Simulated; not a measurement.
# ScCo3B2, r2SCAN with spin-orbit coupling: a self-consistent calculation at fixed positions

Program: an electronic-structure code (development build), plane waves with its own PAW datasets. The cell is a known structure type with other elements put in, then strained and with its atoms displaced. It was generated, and needn't be a real material.

## Input

Lengths are in Å, energies in eV and positions fractional. Keys for the starting density, mixing and convergence are left out.

```yaml
crystal:
  lattice:
    - [2.513914, 4.28051, 0.007307]
    - [-2.429562, 4.231809, 0.016491]
    - [-0.005747, 0.008598, 3.100172]
  atoms:
    - { symbol: Sc, position: [0.01956, 0.977929, 0.981057] }
    - { symbol: Co, position: [0.52035, 0.450164, 0.499502], spin: 3, spin_axis: [-0.44435, 0.71668, -0.53752] }
    - { symbol: Co, position: [0.472086, 0.035738, 0.519285], spin: 3, spin_axis: [-0.44435, 0.71668, -0.53752] }
    - { symbol: Co, position: [0.001928, 0.509477, 0.466028], spin: 3, spin_axis: [-0.44435, 0.71668, -0.53752] }
    - { symbol: B, position: [0.310398, 0.328227, 0.030302] }
    - { symbol: B, position: [0.679831, 0.654509, 0.028659] }
kpoints:
  mp_grid: { grid: [4, 4, 6], shift: [0.5, 0.0, 0.5] }
magnetization:
  noncollinear: true
  spin_orbit: true
scf:
  occupations: { method: fermi_dirac }
hamiltonian:
  pseudopotentials: { kind: paw_fr }
  xc: r2scan
basis:
  ecutwfc: 500
```

## Result

- Free energy: -17845.1241 eV per cell, -2974.1873 eV per atom (its zero depends on the PAW datasets)
- Energy extrapolated to zero smearing: -17845.0713 eV per cell
- Valence electrons: 68
- k-points at the start of the run: 96
- Spin: spinor wavefunctions
- Total spin moment of the cell: about (-0.6, 0.9, -0.7) μB

Electrons near each atom are the smooth valence density's integral over a sphere (radii in Å: Sc 1.40, Co 1.39, B 1.15). The spheres may overlap, only waves up to 11 Å⁻¹ are summed, and the values aren't ionic charges. The spin moments are the program's own, under a smooth weight round each atom that overlaps its neighbours', so an atom can show some of a neighbour's spin and they needn't add up to the total.

| Atom | Electrons | Spin moment (x, y, z), μB |
|---|---|---|
| Sc 1 | 9.48 | 0.05, -0.09, 0.07 |
| Co 2 | 17.32 | -0.32, 0.52, -0.39 |
| Co 3 | 17.49 | -0.26, 0.42, -0.32 |
| Co 4 | 17.52 | -0.12, 0.19, -0.14 |
| B 5 | 3.23 | -0.02, 0.03, -0.02 |
| B 6 | 2.88 | 0.00, 0.01, -0.01 |

Long-wave Fourier components of the smooth valence density, as its integral over the cell times exp(-iG·r), in electrons:

| h k l | d, Å | Re | Im |
|---|---|---|---|
| 1 0 0 | 4.311 | -7.80 | -1.94 |
| 1 1 0 | 4.255 | -9.02 | 4.38 |
| 0 1 0 | 4.238 | -8.29 | -5.86 |
| 0 0 1 | 3.100 | -28.9 | -1.05 |
| 1 0 -1 | 2.518 | 15.5 | 2.96 |
| 1 0 1 | 2.516 | 16.0 | -3.02 |
| 1 1 1 | 2.512 | 15.4 | -1.57 |
| 0 1 1 | 2.509 | 15.4 | 10.7 |
| 1 1 -1 | 2.499 | 15.2 | -5.32 |
| 0 1 -1 | 2.495 | 14.7 | 1.36 |
| 2 1 0 | 2.482 | -4.37 | 1.37 |
| 1 -1 0 | 2.471 | -4.62 | -11.2 |
| 1 2 0 | 2.440 | -2.68 | -2.68 |
| 2 0 0 | 2.156 | 33.0 | -0.37 |

This state isn't known to be the ground state.
